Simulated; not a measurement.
# KTe2LaGaHGeCa, r2SCAN: a self-consistent calculation at fixed positions

Program: an electronic-structure code (development build), plane waves with its own PAW datasets. The cell is a stack of two films. It was generated, and needn't be a real material.

## Input

Lengths are in Å, energies in eV and positions fractional. Keys for the starting density, mixing and convergence are left out.

```yaml
crystal:
  lattice:
    - [8.15054, 0.119766, -0.052718]
    - [0.071928, 4.728492, 0.063623]
    - [-0.04335, 0.087111, 6.540451]
  atoms:
    - { symbol: K, position: [0.726846, 0.00048, 0.466346] }
    - { symbol: Te, position: [0.93145, 0.465229, 0.136945] }
    - { symbol: Te, position: [0.37914, 0.998387, 0.162823] }
    - { symbol: La, position: [0.234435, 0.466498, 0.484211] }
    - { symbol: Ga, position: [0.663991, 0.799834, 0.811646] }
    - { symbol: H, position: [0.644598, 0.179809, 0.809895] }
    - { symbol: Ge, position: [0.322405, 0.692607, 0.786696] }
    - { symbol: Ca, position: [0.997878, 0.260204, 0.813725] }
kpoints:
  mp_grid: { grid: [3, 4, 3], shift: [0.5, 0.5, 0.5] }
magnetization:
  spin_polarized: false
scf:
  occupations: { method: cold, width: 0.0564 }
  lower_state_search: "off"
hamiltonian:
  pseudopotentials: { kind: paw }
  xc: r2scan
basis:
  ecutwfc: 500
```

## Result

- Free energy: -31727.0061 eV per cell, -3965.8758 eV per atom (its zero depends on the PAW datasets)
- Energy extrapolated to zero smearing: -31727.0061 eV per cell
- Valence electrons: 90
- k-points at the start of the run: 18
- Spin: not polarised

Electrons near each atom are the smooth valence density's integral over a sphere (radii in Å: K 1.40, Te 1.40, La 1.40, Ga 1.40, H 0.66, Ge 1.40, Ca 1.40). The spheres may overlap, only waves up to 11 Å⁻¹ are summed, and the values aren't ionic charges.

| Atom | Electrons |
|---|---|
| K 1 | 7.94 |
| Te 2 | 14.30 |
| Te 3 | 14.07 |
| La 4 | 8.36 |
| Ga 5 | 11.83 |
| H 6 | 0.62 |
| Ge 7 | 13.00 |
| Ca 8 | 8.67 |

Long-wave Fourier components of the smooth valence density, as its integral over the cell times exp(-iG·r), in electrons:

| h k l | d, Å | Re | Im |
|---|---|---|---|
| 1 0 0 | 8.147 | -1.31 | -5.80 |
| 0 0 1 | 6.538 | 11.8 | 6.80 |
| 1 0 -1 | 5.134 | 4.45 | 5.69 |
| 1 0 1 | 5.066 | 0.83 | -3.94 |
| 0 1 0 | 4.726 | -0.75 | 9.22 |
| 1 1 0 | 4.142 | -19.6 | -12.9 |
| 2 0 0 | 4.074 | -8.96 | 16.6 |
| 1 -1 0 | 4.035 | -22.6 | 24.2 |
| 0 1 1 | 3.880 | -15.8 | -0.64 |
| 0 1 -1 | 3.782 | 12.3 | 5.44 |
| 1 1 1 | 3.526 | -10.1 | -6.73 |
| 1 -1 -1 | 3.481 | 15.7 | -21.3 |
| 2 0 -1 | 3.479 | -0.98 | 21.0 |
| 1 1 -1 | 3.473 | -6.81 | -35.8 |

This state isn't known to be the ground state.
